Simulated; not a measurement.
# Al2Sc3S8Na, PBE: a self-consistent calculation at fixed positions

Program: an electronic-structure code (development build), plane waves with its own PAW datasets. The cell is a known structure type with other elements put in, then strained and with its atoms displaced. It was generated, and needn't be a real material.

## Input

Lengths are in Å, energies in eV and positions fractional. Keys for the starting density, mixing and convergence are left out.

```yaml
crystal:
  lattice:
    - [3.755144, 6.462941, 0.018549]
    - [-3.648793, 6.401539, 0.022702]
    - [-0.003326, 0.019076, 6.015508]
  atoms:
    - { symbol: Al, position: [0.652757, 0.65737, 0.412023] }
    - { symbol: Al, position: [0.391394, 0.281453, 0.599868] }
    - { symbol: Sc, position: [0.51138, 0.485424, 0.000148] }
    - { symbol: Sc, position: [0.01594, 0.485793, 0.044684] }
    - { symbol: Sc, position: [0.442062, 0.039887, 0.973305] }
    - { symbol: S, position: [0.658572, 0.651734, 0.781736] }
    - { symbol: S, position: [0.331121, 0.341027, 0.261848] }
    - { symbol: S, position: [0.315558, 0.825784, 0.183287] }
    - { symbol: S, position: [0.844502, 0.370509, 0.248217] }
    - { symbol: S, position: [0.850886, 0.796133, 0.243842] }
    - { symbol: S, position: [0.208997, 0.195543, 0.736261] }
    - { symbol: S, position: [0.177564, 0.661306, 0.782355] }
    - { symbol: S, position: [0.6502, 0.174977, 0.745181] }
    - { symbol: Na, position: [0.034464, 0.928577, 0.49455] }
kpoints:
  mp_grid: { grid: [3, 3, 3], shift: [0.5, 0.0, 0.0] }
magnetization:
  spin_polarized: false
scf:
  occupations: { method: fermi_dirac }
  lower_state_search: "off"
hamiltonian:
  pseudopotentials: { kind: paw }
  xc: pbe
basis:
  ecutwfc: 420
```

## Result

- Free energy: -16201.3782 eV per cell, -1157.2413 eV per atom (its zero depends on the PAW datasets)
- Energy extrapolated to zero smearing: -16201.3781 eV per cell
- Valence electrons: 96
- k-points at the start of the run: 14
- Spin: not polarised

Electrons near each atom are the smooth valence density's integral over a sphere (radii in Å: Al 1.40, Sc 1.40, S 1.32, Na 1.40). The spheres may overlap, only waves up to 11 Å⁻¹ are summed, and the values aren't ionic charges.

| Atom | Electrons |
|---|---|
| Al 1 | 2.43 |
| Al 2 | 3.59 |
| Sc 3 | 9.77 |
| Sc 4 | 9.97 |
| Sc 5 | 9.95 |
| S 6 | 5.50 |
| S 7 | 5.62 |
| S 8 | 5.38 |
| S 9 | 5.63 |
| S 10 | 5.43 |
| S 11 | 5.83 |
| S 12 | 5.37 |
| S 13 | 5.66 |
| Na 14 | 8.45 |

Long-wave Fourier components of the smooth valence density, as its integral over the cell times exp(-iG·r), in electrons:

| h k l | d, Å | Re | Im |
|---|---|---|---|
| 1 0 0 | 6.463 | -4.33 | -6.92 |
| 1 1 0 | 6.431 | -5.25 | 2.07 |
| 0 1 0 | 6.371 | -7.81 | 0.00 |
| 0 0 1 | 6.015 | 19.2 | -0.90 |
| 1 0 1 | 4.408 | -12.3 | -9.81 |
| 1 1 1 | 4.407 | -14.9 | -2.96 |
| 1 0 -1 | 4.399 | -16.3 | 4.57 |
| 0 1 1 | 4.383 | -10.9 | 1.65 |
| 1 1 -1 | 4.379 | -10.3 | -4.67 |
| 0 1 -1 | 4.365 | -17.5 | -7.21 |
| 2 1 0 | 3.737 | 1.51 | 4.30 |
| 1 -1 0 | 3.702 | 1.08 | -11.7 |
| 1 2 0 | 3.684 | 1.35 | 9.76 |
| 2 0 0 | 3.231 | 11.9 | 0.59 |

This state isn't known to be the ground state.
